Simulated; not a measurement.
# YbP, r2SCAN: a self-consistent calculation at fixed positions

Program: an electronic-structure code (development build), plane waves with its own PAW datasets. The cell is a known structure type with other elements put in, then strained and with its atoms displaced. It was generated, and needn't be a real material.

## Input

Lengths are in Å, energies in eV and positions fractional. Keys for the starting density, mixing and convergence are left out.

```yaml
crystal:
  lattice:
    - [-0.002291, 2.726085, 2.728903]
    - [2.72823, -0.002574, 2.729185]
    - [2.719263, 2.717401, 0.006393]
  atoms:
    - { symbol: Yb, position: [0.999739, 0.982732, 0.002943] }
    - { symbol: P, position: [0.496029, 0.503491, 0.493483] }
kpoints:
  mp_grid: { grid: [6, 6, 6], shift: [0.5, 0.5, 0.0] }
magnetization:
  spin_polarized: false
scf:
  occupations: { method: gaussian, width: 0.0856 }
  lower_state_search: "off"
hamiltonian:
  pseudopotentials: { kind: paw }
  xc: r2scan
basis:
  ecutwfc: 500
```

## Result

- Free energy: -14567.7665 eV per cell, -7283.8832 eV per atom (its zero depends on the PAW datasets)
- Energy extrapolated to zero smearing: -14567.7639 eV per cell
- Valence electrons: 29
- k-points at the start of the run: 108
- Spin: not polarised

Electrons near each atom are the smooth valence density's integral over a sphere (radii in Å: Yb 1.40, P 1.39). The spheres may overlap, only waves up to 11 Å⁻¹ are summed, and the values aren't ionic charges.

| Atom | Electrons |
|---|---|
| Yb 1 | 22.16 |
| P 2 | 4.73 |

Long-wave Fourier components of the smooth valence density, as its integral over the cell times exp(-iG·r), in electrons:

| h k l | d, Å | Re | Im |
|---|---|---|---|
| 0 1 0 | 3.151 | 14.7 | 1.88 |
| 1 0 0 | 3.150 | 14.8 | -0.03 |
| 1 1 1 | 3.147 | 14.7 | 1.46 |
| 0 0 1 | 3.137 | 14.8 | -0.40 |
| 1 1 0 | 2.726 | 16.8 | 1.69 |
| 0 1 1 | 2.725 | 16.8 | 1.41 |
| 1 0 1 | 2.723 | 16.9 | -0.16 |
| 1 -1 0 | 1.930 | 11.5 | -1.20 |
| 1 2 1 | 1.929 | 11.3 | 2.26 |
| 2 1 1 | 1.929 | 11.5 | 1.07 |
| 1 0 -1 | 1.925 | 11.5 | 0.23 |
| 0 1 -1 | 1.924 | 11.4 | 1.42 |
| 1 1 2 | 1.922 | 11.5 | 0.84 |
| 0 2 1 | 1.646 | 9.22 | 1.83 |

This state isn't known to be the ground state.
